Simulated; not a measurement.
# Ca2Br2H2, PBE: a self-consistent calculation at fixed positions

Program: an electronic-structure code (development build), plane waves with its own PAW datasets. The cell is a crystal's, with a point defect. It was generated, and needn't be a real material.

## Input

Lengths are in Å, energies in eV and positions fractional. Keys for the starting density, mixing and convergence are left out.

```yaml
crystal:
  lattice:
    - [3.815044, -0.010841, -0.018915]
    - [-0.010841, 3.835373, -0.031997]
    - [-0.038786, -0.065612, 7.891154]
  atoms:
    - { symbol: Ca, position: [0.926574, 0.4585, 0.141477] }
    - { symbol: Br, position: [0.509735, 0.024698, 0.837317] }
    - { symbol: H, position: [0.997596, 0.001408, 0.988127] }
    - { symbol: H, position: [0.464037, 0.504179, 0.008585] }
    - { symbol: Ca, position: [0.99215, 0.48334, 0.656031] }
    - { symbol: Br, position: [0.5038, 0.008933, 0.316266] }
kpoints:
  mp_grid: { grid: [5, 5, 3], shift: [0.0, 0.0, 0.0] }
magnetization:
  spin_polarized: false
scf:
  occupations: { method: fermi_dirac }
  lower_state_search: "off"
hamiltonian:
  pseudopotentials: { kind: paw }
  xc: pbe
basis:
  ecutwfc: 420
```

## Result

- Free energy: -9235.0029 eV per cell, -1539.1671 eV per atom (its zero depends on the PAW datasets)
- Energy extrapolated to zero smearing: -9234.9985 eV per cell
- Valence electrons: 36
- k-points at the start of the run: 38
- Spin: not polarised

Electrons near each atom are the smooth valence density's integral over a sphere (radii in Å: Ca 1.40, Br 1.40, H 0.66). The spheres may overlap, only waves up to 11 Å⁻¹ are summed, and the values aren't ionic charges.

| Atom | Electrons |
|---|---|
| Ca 1 | 8.58 |
| Br 2 | 6.10 |
| H 3 | 0.66 |
| H 4 | 0.67 |
| Ca 5 | 8.35 |
| Br 6 | 6.12 |

Long-wave Fourier components of the smooth valence density, as the integral over the cell of the density times exp(-iG·r), in electrons:

| h k l | d, Å | Re | Im |
|---|---|---|---|
| 0 0 1 | 7.890 | 3.56 | 0.08 |
| 0 0 2 | 3.945 | -7.05 | -6.32 |
| 0 1 0 | 3.835 | -4.80 | -3.29 |
| 1 0 0 | 3.815 | 4.33 | 3.46 |
| 0 1 -1 | 3.472 | 0.27 | -0.31 |
| 1 0 -1 | 3.448 | -1.97 | 0.35 |
| 0 1 1 | 3.427 | -0.58 | -1.33 |
| 1 0 1 | 3.421 | 1.61 | 2.53 |
| 0 1 -2 | 2.773 | 1.66 | -13.1 |
| 1 0 -2 | 2.756 | -2.51 | 12.3 |
| 1 0 2 | 2.729 | 2.05 | -13.9 |
| 0 1 2 | 2.727 | -1.04 | 14.5 |
| 1 -1 0 | 2.712 | -13.2 | -0.81 |
| 1 1 0 | 2.697 | -11.8 | -3.34 |

This state isn't known to be the ground state.
